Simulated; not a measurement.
# Cs4Co4Cl12, PBEsol: a self-consistent calculation at fixed positions

Program: an electronic-structure code (development build), plane waves with its own PAW datasets. The cell is strained, with displaced atoms. It was generated, and needn't be a real material.

## Input

Lengths are in Å, energies in eV and positions fractional. Keys for the starting density, mixing and convergence are left out.

```yaml
crystal:
  lattice:
    - [7.063139, 0.06668, -0.12585]
    - [-3.473822, 6.185095, 0.102673]
    - [-0.210795, 0.076876, 11.733385]
  atoms:
    - { symbol: Cs, position: [0.331168, 0.664952, 0.361733] }
    - { symbol: Cs, position: [0.328354, 0.657544, 0.870795] }
    - { symbol: Cs, position: [0.655914, 0.339156, 0.114225] }
    - { symbol: Cs, position: [0.671516, 0.326716, 0.619638] }
    - { symbol: Co, position: [0.967392, 0.98656, 0.006581] }
    - { symbol: Co, position: [0.002085, 0.977868, 0.476032] }
    - { symbol: Co, position: [0.030975, 0.996691, 0.243301] }
    - { symbol: Co, position: [0.980714, 0.99581, 0.754475] }
    - { symbol: Cl, position: [0.158976, 0.861911, 0.124297] }
    - { symbol: Cl, position: [0.16165, 0.865347, 0.624002] }
    - { symbol: Cl, position: [0.308755, 0.162614, 0.372144] }
    - { symbol: Cl, position: [0.31417, 0.157734, 0.859914] }
    - { symbol: Cl, position: [0.159871, 0.310119, 0.113499] }
    - { symbol: Cl, position: [0.140261, 0.292903, 0.626142] }
    - { symbol: Cl, position: [0.832782, 0.167223, 0.38038] }
    - { symbol: Cl, position: [0.848021, 0.137848, 0.878148] }
    - { symbol: Cl, position: [0.685776, 0.832793, 0.120472] }
    - { symbol: Cl, position: [0.708215, 0.837013, 0.633672] }
    - { symbol: Cl, position: [0.825996, 0.68726, 0.383753] }
    - { symbol: Cl, position: [0.836388, 0.704376, 0.874789] }
kpoints:
  mp_grid: { grid: [3, 3, 2], shift: [0.0, 0.5, 0.0] }
magnetization:
  spin_polarized: false
scf:
  occupations: { method: fermi_dirac, width: 0.0122 }
  lower_state_search: "off"
hamiltonian:
  pseudopotentials: { kind: paw }
  xc: pbesol
basis:
  ecutwfc: 420
```

## Result

- Free energy: -55464.9430 eV per cell, -2773.2471 eV per atom (its zero depends on the PAW datasets)
- Energy extrapolated to zero smearing: -55464.9319 eV per cell
- Valence electrons: 188
- k-points at the start of the run: 10
- Spin: not polarised

Electrons near each atom are the smooth valence density's integral over a sphere (radii in Å: Cs 1.40, Co 1.39, Cl 1.28). The spheres may overlap, only waves up to 11 Å⁻¹ are summed, and the values aren't ionic charges.

| Atom | Electrons |
|---|---|
| Cs 1 | 6.68 |
| Cs 2 | 6.69 |
| Cs 3 | 6.69 |
| Cs 4 | 6.68 |
| Co 5 | 16.78 |
| Co 6 | 16.67 |
| Co 7 | 16.57 |
| Co 8 | 16.81 |
| Cl 9 | 6.29 |
| Cl 10 | 6.19 |
| Cl 11 | 6.25 |
| Cl 12 | 6.18 |
| Cl 13 | 6.21 |
| Cl 14 | 6.18 |
| Cl 15 | 6.16 |
| Cl 16 | 6.29 |
| Cl 17 | 6.24 |
| Cl 18 | 6.24 |
| Cl 19 | 6.28 |
| Cl 20 | 6.24 |

Long-wave Fourier components of the smooth valence density, as its integral over the cell times exp(-iG·r), in electrons:

| h k l | d, Å | Re | Im |
|---|---|---|---|
| 0 0 1 | 11.727 | 1.88 | -1.82 |
| 0 1 0 | 6.217 | 67.9 | 3.30 |
| 1 0 0 | 6.189 | 65.6 | 2.46 |
| 1 -1 0 | 6.089 | 70.1 | -2.64 |
| 0 0 2 | 5.864 | -0.27 | 2.75 |
| 1 0 -1 | 5.531 | 5.23 | 3.13 |
| 0 1 1 | 5.524 | 1.77 | -0.53 |
| 1 -1 -1 | 5.489 | 8.02 | 6.48 |
| 0 1 -1 | 5.463 | 0.51 | 1.39 |
| 1 0 1 | 5.419 | -5.36 | 1.19 |
| 1 -1 1 | 5.323 | -2.48 | 4.20 |
| 1 0 -2 | 4.311 | -1.49 | 5.08 |
| 1 -1 -2 | 4.305 | 3.68 | -1.09 |
| 0 1 2 | 4.295 | -5.45 | 2.50 |

This state isn't known to be the ground state.
